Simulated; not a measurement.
# Pt2Si2, PBE: a self-consistent calculation at fixed positions

Program: an electronic-structure code (development build), plane waves with its own PAW datasets. The cell is a known structure type with other elements put in, at an estimated volume. It was generated, and needn't be a real material.

## Input

Lengths are in Å, energies in eV and positions fractional. Keys for the starting density, mixing and convergence are left out.

```yaml
crystal:
  lattice:
    - [1.894488, 3.281346, 0.0]
    - [-1.894488, 3.281346, 0.0]
    - [0.0, 0.0, 4.578816]
  atoms:
    - { symbol: Pt, position: [0.0, 0.0, 0.0] }
    - { symbol: Pt, position: [0.0, 0.0, 0.5] }
    - { symbol: Si, position: [0.33333, 0.33334, 0.25] }
    - { symbol: Si, position: [0.66666, 0.66667, 0.75] }
kpoints:
  mp_grid: { grid: [6, 6, 4], shift: [0.0, 0.0, 0.0] }
magnetization:
  spin_polarized: false
scf:
  occupations: { method: fermi_dirac }
  lower_state_search: "off"
hamiltonian:
  pseudopotentials: { kind: paw }
  xc: pbe
basis:
  ecutwfc: 420
```

## Result

- Free energy: -26317.1718 eV per cell, -6579.2930 eV per atom (its zero depends on the PAW datasets)
- Energy extrapolated to zero smearing: -26317.1505 eV per cell
- Valence electrons: 44
- k-points at the start of the run: 21
- Spin: not polarised

Electrons near each atom are the smooth valence density's integral over a sphere (radii in Å: Pt 1.40, Si 1.40). The spheres may overlap, only waves up to 11 Å⁻¹ are summed, and the values aren't ionic charges.

| Atom | Electrons |
|---|---|
| Pt 1 | 17.97 |
| Pt 2 | 17.97 |
| Si 3 | 3.86 |
| Si 4 | 3.86 |

Long-wave Fourier components of the smooth valence density, as the integral over the cell of the density times exp(-iG·r), in electrons:

| h k l | d, Å | Re | Im |
|---|---|---|---|
| 1 1 0 | 3.281 | 22.1 | 0.00 |
| 0 1 0 | 3.281 | 22.1 | 0.00 |
| 1 0 0 | 3.281 | 22.1 | 0.00 |
| 1 1 1 | 2.667 | 1.18 | 0.00 |
| 1 1 -1 | 2.667 | -1.18 | 0.00 |
| 0 1 1 | 2.667 | -1.18 | 0.00 |
| 0 1 -1 | 2.667 | 1.18 | 0.00 |
| 1 0 1 | 2.667 | -1.18 | 0.00 |
| 1 0 -1 | 2.667 | 1.18 | 0.00 |
| 0 0 2 | 2.289 | 15.2 | 0.00 |
| 1 2 0 | 1.895 | 11.3 | 0.00 |
| 1 -1 0 | 1.895 | 11.3 | 0.00 |
| 2 1 0 | 1.895 | 11.3 | 0.00 |
| 1 1 2 | 1.878 | 11.2 | 0.00 |

This state isn't known to be the ground state.
